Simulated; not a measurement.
# I6Ti2, r2SCAN with spin-orbit coupling: a self-consistent calculation at fixed positions

Program: an electronic-structure code (development build), plane waves with its own PAW datasets. The cell is strained, with displaced atoms. It was generated, and needn't be a real material.

## Input

Lengths are in Å, energies in eV and positions fractional. Keys for the starting density, mixing and convergence are left out.

```yaml
crystal:
  lattice:
    - [7.268392, -0.024125, 0.040545]
    - [-3.655089, 6.094263, -0.010086]
    - [0.03696, 0.010722, 6.406763]
  atoms:
    - { symbol: I, position: [0.346601, 0.014098, 0.256785] }
    - { symbol: I, position: [0.320249, 0.306333, 0.752119] }
    - { symbol: I, position: [0.989292, 0.299347, 0.242469] }
    - { symbol: I, position: [0.687151, 0.994183, 0.76926] }
    - { symbol: I, position: [0.688349, 0.682513, 0.252332] }
    - { symbol: I, position: [0.991854, 0.679471, 0.759986] }
    - { symbol: Ti, position: [0.995771, 0.00818, 0.00454] }
    - { symbol: Ti, position: [0.006537, 0.011153, 0.482525] }
kpoints:
  mp_grid: { grid: [3, 3, 3], shift: [0.5, 0.5, 0.5] }
magnetization:
  noncollinear: true
  spin_orbit: true
scf:
  occupations: { method: gaussian, width: 0.0134 }
hamiltonian:
  pseudopotentials: { kind: paw_fr }
  xc: r2scan
basis:
  ecutwfc: 500
```

## Result

- Free energy: -50110.3121 eV per cell, -6263.7890 eV per atom (its zero depends on the PAW datasets)
- Energy extrapolated to zero smearing: -50110.3121 eV per cell
- Valence electrons: 126
- k-points at the start of the run: 14
- Spin: spinor wavefunctions, with every site's spin moment under 0.01 μB

Electrons near each atom are the smooth valence density's integral over a sphere (radii in Å: I 1.40, Ti 1.40). The spheres may overlap, only waves up to 11 Å⁻¹ are summed, and the values aren't ionic charges.

| Atom | Electrons |
|---|---|
| I 1 | 15.11 |
| I 2 | 15.16 |
| I 3 | 15.20 |
| I 4 | 15.15 |
| I 5 | 15.15 |
| I 6 | 15.14 |
| Ti 7 | 10.84 |
| Ti 8 | 10.75 |

Long-wave Fourier components of the smooth valence density, as its integral over the cell times exp(-iG·r), in electrons:

| h k l | d, Å | Re | Im |
|---|---|---|---|
| 0 0 1 | 6.406 | 2.84 | -1.51 |
| 1 -1 0 | 6.258 | 26.5 | 0.28 |
| 1 0 0 | 6.221 | 24.1 | 3.39 |
| 0 1 0 | 6.082 | 27.9 | -3.05 |
| 1 -1 1 | 4.495 | 0.62 | 2.64 |
| 1 0 1 | 4.489 | 2.61 | 2.87 |
| 1 -1 -1 | 4.459 | -2.19 | 1.84 |
| 1 0 -1 | 4.438 | -0.14 | 1.73 |
| 0 1 1 | 4.418 | -1.18 | -2.07 |
| 0 1 -1 | 4.403 | 2.34 | 2.23 |
| 2 -1 0 | 3.634 | -15.9 | 3.83 |
| 1 -2 0 | 3.551 | -17.0 | 4.42 |
| 1 1 0 | 3.531 | -20.0 | -0.65 |
| 0 0 2 | 3.203 | -48.9 | 5.66 |

A later search on this cell and these settings reached a state 24 meV per atom lower, so the state above isn't the ground state.
